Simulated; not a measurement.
# HfSi, PBE with spin-orbit coupling: a self-consistent calculation at fixed positions

Program: an electronic-structure code (development build), plane waves with its own PAW datasets. The cell is a known structure type with other elements put in, at an estimated volume, with no exact symmetry. It was generated, and needn't be a real material.

## Input

Lengths are in Å, energies in eV and positions fractional. Keys for the starting density, mixing and convergence are left out.

```yaml
crystal:
  lattice:
    - [-0.00204984, 2.6002616, 2.60188075]
    - [2.60042412, -0.00123214, 2.60106305]
    - [2.60089037, 2.59991014, -0.00169838]
  atoms:
    - { symbol: Hf, position: [0.994499, 0.991578, 0.970203] }
    - { symbol: Si, position: [0.518023, 0.502456, 0.546761] }
kpoints:
  mp_grid: { grid: [6, 6, 6], shift: [0.5, 0.5, 0.5] }
magnetization:
  noncollinear: true
  spin_orbit: true
scf:
  occupations: { method: fermi_dirac }
hamiltonian:
  pseudopotentials: { kind: paw_fr }
  xc: pbe
basis:
  ecutwfc: 420
```

## Result

- Free energy: -16376.0416 eV per cell, -8188.0208 eV per atom (its zero depends on the PAW datasets)
- Energy extrapolated to zero smearing: -16376.0375 eV per cell
- Valence electrons: 30
- k-points at the start of the run: 108
- Spin: spinor wavefunctions, with every site's spin moment under 0.01 μB

Electrons near each atom are the smooth valence density's integral over a sphere (radii in Å: Hf 1.40, Si 1.40). The spheres may overlap, only waves up to 11 Å⁻¹ are summed, and the values aren't ionic charges.

| Atom | Electrons |
|---|---|
| Hf 1 | 24.28 |
| Si 2 | 3.94 |

Long-wave Fourier components of the smooth valence density, as its integral over the cell times exp(-iG·r), in electrons:

| h k l | d, Å | Re | Im |
|---|---|---|---|
| 1 0 0 | 3.005 | 16.3 | 0.74 |
| 0 0 1 | 3.005 | 16.0 | 3.62 |
| 0 1 0 | 3.004 | 16.2 | 0.94 |
| 1 1 1 | 3.002 | 15.7 | 5.27 |
| 1 1 0 | 2.602 | 16.3 | 1.27 |
| 0 1 1 | 2.602 | 15.8 | 3.48 |
| 1 0 1 | 2.601 | 15.8 | 3.14 |
| 1 0 -1 | 1.841 | 10.7 | -1.66 |
| 1 -1 0 | 1.840 | 10.8 | -0.19 |
| 0 1 -1 | 1.840 | 10.7 | -1.47 |
| 2 1 1 | 1.839 | 10.3 | 3.33 |
| 1 2 1 | 1.839 | 10.3 | 3.52 |
| 1 1 2 | 1.839 | 9.71 | 4.87 |
| 1 1 -1 | 1.570 | 8.73 | -0.86 |

This state isn't known to be the ground state.
